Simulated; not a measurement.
# F6Rb2KCr, a composed functional: a self-consistent calculation at fixed positions

Program: an electronic-structure code (development build), plane waves with its own PAW datasets. The cell is strained, with displaced atoms. It was generated, and needn't be a real material.

## Input

Lengths are in Å, energies in eV and positions fractional. Keys for the starting density, mixing and convergence are left out.

```yaml
crystal:
  lattice:
    - [0.004619, 4.373329, 4.462589]
    - [4.386114, -0.090919, 4.558127]
    - [4.304796, 4.387549, -0.009601]
  atoms:
    - { symbol: F, position: [0.795437, 0.211294, 0.171804] }
    - { symbol: F, position: [0.227105, 0.776914, 0.205028] }
    - { symbol: F, position: [0.241046, 0.739559, 0.801672] }
    - { symbol: F, position: [0.781283, 0.268277, 0.772115] }
    - { symbol: F, position: [0.219974, 0.227572, 0.751313] }
    - { symbol: F, position: [0.774886, 0.805549, 0.177362] }
    - { symbol: Rb, position: [0.198169, 0.262044, 0.300237] }
    - { symbol: Rb, position: [0.730131, 0.708514, 0.816805] }
    - { symbol: K, position: [0.536819, 0.481522, 0.465134] }
    - { symbol: Cr, position: [0.971749, 0.02642, 0.988292] }
kpoints:
  mp_grid: { grid: [4, 4, 4], shift: [0.0, 0.0, 0.5] }
magnetization:
  spin_polarized: false
scf:
  occupations: { method: methfessel_paxton, width: 0.0601 }
  lower_state_search: "off"
hamiltonian:
  pseudopotentials: { kind: paw }
  xc: { exchange: r2scan, correlation: pbe }
basis:
  ecutwfc: 500
```

## Result

- Free energy: -16347.7692 eV per cell, -1634.7769 eV per atom (its zero depends on the PAW datasets)
- Energy extrapolated to zero smearing: -16347.7660 eV per cell
- Valence electrons: 83
- k-points at the start of the run: 32
- Spin: not polarised

Electrons near each atom are the smooth valence density's integral over a sphere (radii in Å: F 0.96, Rb 1.40, K 1.40, Cr 1.40). The spheres may overlap, only waves up to 11 Å⁻¹ are summed, and the values aren't ionic charges.

| Atom | Electrons |
|---|---|
| F 1 | 6.92 |
| F 2 | 6.74 |
| F 3 | 6.73 |
| F 4 | 6.81 |
| F 5 | 6.75 |
| F 6 | 6.78 |
| Rb 7 | 7.47 |
| Rb 8 | 7.48 |
| K 9 | 7.92 |
| Cr 10 | 15.07 |

Long-wave Fourier components of the smooth valence density, as its integral over the cell times exp(-iG·r), in electrons:

| h k l | d, Å | Re | Im |
|---|---|---|---|
| 0 1 0 | 5.214 | 6.96 | -2.96 |
| 0 0 1 | 5.086 | 16.3 | 0.51 |
| 1 1 1 | 5.074 | 15.9 | 0.69 |
| 1 0 0 | 5.069 | 12.6 | 3.42 |
| 1 1 0 | 4.514 | 19.8 | -5.06 |
| 1 0 1 | 4.425 | 18.5 | 6.45 |
| 0 1 1 | 4.342 | 20.3 | 2.39 |
| 0 1 -1 | 3.197 | 12.7 | 7.59 |
| 1 2 1 | 3.159 | 13.6 | -4.98 |
| 1 -1 0 | 3.126 | 11.9 | 5.50 |
| 2 1 1 | 3.123 | 13.8 | 2.98 |
| 1 0 -1 | 3.100 | 13.1 | 6.46 |
| 1 1 2 | 3.073 | 14.8 | 2.16 |
| 1 2 0 | 2.744 | -2.04 | 0.97 |

This state isn't known to be the ground state.
